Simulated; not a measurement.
# NiTe, PBE +U: a self-consistent calculation at fixed positions

Program: an electronic-structure code (development build), plane waves with its own PAW datasets. The cell is a known structure type with other elements put in, at an estimated volume. It was generated, and needn't be a real material.

## Input

Lengths are in Å, energies in eV and positions fractional. Keys for the starting density, mixing and convergence are left out.

```yaml
crystal:
  lattice:
    - [0.0, 3.02164695, 3.02164695]
    - [3.02164695, 0.0, 3.02164695]
    - [3.02164695, 3.02164695, 0.0]
  atoms:
    - { symbol: Ni, position: [0.0, 0.0, 0.0], spin: 2.0 }
    - { symbol: Te, position: [0.25, 0.25, 0.25] }
kpoints:
  mp_grid: { grid: [5, 5, 5], shift: [0.0, 0.0, 0.0] }
magnetization:
  spin_polarized: true
scf:
  occupations: { method: fermi_dirac }
hamiltonian:
  pseudopotentials: { kind: paw }
  xc: pbe
  hubbard:
    projectors: all-electron-ortho-atomic
    sites: [{ species: Ni, l: d, u_eff: 6.37 }]
basis:
  ecutwfc: 420
```

## Result

- Free energy: -12817.6122 eV per cell, -6408.8061 eV per atom (its zero depends on the PAW datasets)
- Energy extrapolated to zero smearing: -12817.5896 eV per cell
- Valence electrons: 34
- k-points at the start of the run: 63 (the crystal's symmetry wasn't imposed)
- Spin: collinear
- Total spin moment of the cell: about 1.0 μB

Electrons near each atom are the smooth valence density's integral over a sphere (radii in Å: Ni 1.38, Te 1.40). The spheres may overlap, only waves up to 11 Å⁻¹ are summed, and the values aren't ionic charges. The spin moments are the program's own, from other spheres that don't overlap.

| Atom | Electrons | Spin moment, μB |
|---|---|---|
| Ni 1 | 17.39 | 0.98 |
| Te 2 | 14.13 | -0.03 |

Eigenvalues of the Hubbard occupation matrices (spin up; spin down):

- Ni 1 3d: 0.96 0.96 0.98 0.99 0.99; 0.06 0.94 0.94 0.98 0.98

Long-wave Fourier components of the smooth valence density, as the integral over the cell of the density times exp(-iG·r), in electrons:

| h k l | d, Å | Re | Im |
|---|---|---|---|
| 0 0 1 | 3.489 | 14.5 | -10.5 |
| 0 1 0 | 3.489 | 14.5 | -10.5 |
| 1 0 0 | 3.489 | 14.5 | -10.5 |
| 1 1 1 | 3.489 | 14.5 | 10.5 |
| 0 1 1 | 3.022 | 4.22 | 0.03 |
| 1 0 1 | 3.022 | 4.22 | -0.03 |
| 1 1 0 | 3.022 | 4.22 | 0.03 |
| 0 1 -1 | 2.137 | 17.7 | -0.01 |
| 1 0 -1 | 2.137 | 17.5 | 0.00 |
| 1 1 2 | 2.137 | 17.5 | 0.00 |
| 1 2 1 | 2.137 | 17.7 | -0.01 |
| 1 -1 0 | 2.137 | 17.7 | 0.01 |
| 2 1 1 | 2.137 | 17.5 | 0.00 |
| 0 1 2 | 1.822 | 9.59 | 5.27 |

This state isn't known to be the ground state.
